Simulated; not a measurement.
# Sn2H8, PBE: a self-consistent calculation at fixed positions

Program: an electronic-structure code (development build), plane waves with its own PAW datasets. The cell is strained, with displaced atoms. It was generated, and needn't be a real material.

## Input

Lengths are in Å, energies in eV and positions fractional. Keys for the starting density, mixing and convergence are left out.

```yaml
crystal:
  lattice:
    - [0.015622, 4.571595, 0.042117]
    - [4.620504, -2.270554, -0.140812]
    - [0.054151, 2.214534, -7.687547]
  atoms:
    - { symbol: Sn, position: [0.941246, 0.753763, 0.75374] }
    - { symbol: Sn, position: [0.070813, 0.255836, 0.260067] }
    - { symbol: H, position: [0.936704, 0.423517, 0.813236] }
    - { symbol: H, position: [0.324476, 0.084234, 0.69928] }
    - { symbol: H, position: [0.027683, 0.499819, 0.185357] }
    - { symbol: H, position: [0.681934, 0.941751, 0.319116] }
    - { symbol: H, position: [0.758025, 0.662661, 0.595099] }
    - { symbol: H, position: [0.6769, 0.857984, 0.928202] }
    - { symbol: H, position: [0.268982, 0.407076, 0.446417] }
    - { symbol: H, position: [0.273161, 0.147639, 0.07542] }
kpoints:
  mp_grid: { grid: [5, 4, 3], shift: [0.0, 0.0, 0.0] }
magnetization:
  spin_polarized: false
scf:
  occupations: { method: fermi_dirac, width: 0.1489 }
  lower_state_search: "off"
hamiltonian:
  pseudopotentials: { kind: paw }
  xc: pbe
basis:
  ecutwfc: 420
```

## Result

- Free energy: -12171.9625 eV per cell, -1217.1962 eV per atom (its zero depends on the PAW datasets)
- Energy extrapolated to zero smearing: -12171.9625 eV per cell
- Valence electrons: 36
- k-points at the start of the run: 31
- Spin: not polarised

Electrons near each atom are the smooth valence density's integral over a sphere (radii in Å: Sn 1.40, H 0.66). The spheres may overlap, only waves up to 11 Å⁻¹ are summed, and the values aren't ionic charges.

| Atom | Electrons |
|---|---|
| Sn 1 | 12.50 |
| Sn 2 | 12.60 |
| H 3 | 0.62 |
| H 4 | 0.61 |
| H 5 | 0.75 |
| H 6 | 0.63 |
| H 7 | 0.70 |
| H 8 | 0.63 |
| H 9 | 0.59 |
| H 10 | 0.66 |

Long-wave Fourier components of the smooth valence density, as its integral over the cell times exp(-iG·r), in electrons:

| h k l | d, Å | Re | Im |
|---|---|---|---|
| 0 0 1 | 7.704 | -0.41 | 0.26 |
| 0 1 0 | 4.627 | -0.30 | -0.27 |
| 0 1 1 | 4.024 | -19.3 | 1.21 |
| 1 -1 0 | 3.981 | 8.26 | 0.48 |
| 1 0 0 | 3.974 | 18.5 | -0.53 |
| 1 0 1 | 3.969 | -8.17 | 0.49 |
| 1 -1 1 | 3.921 | 18.5 | -0.78 |
| 0 1 -1 | 3.912 | 20.5 | -0.09 |
| 0 0 2 | 3.852 | -19.8 | 1.54 |
| 1 -1 -1 | 3.247 | -18.2 | -0.80 |
| 1 0 -1 | 3.213 | 7.36 | 0.16 |
| 1 0 2 | 3.205 | -17.4 | 1.24 |
| 1 -1 2 | 3.151 | -7.73 | 0.56 |
| 0 1 2 | 3.008 | 0.44 | 0.34 |

This state isn't known to be the ground state.
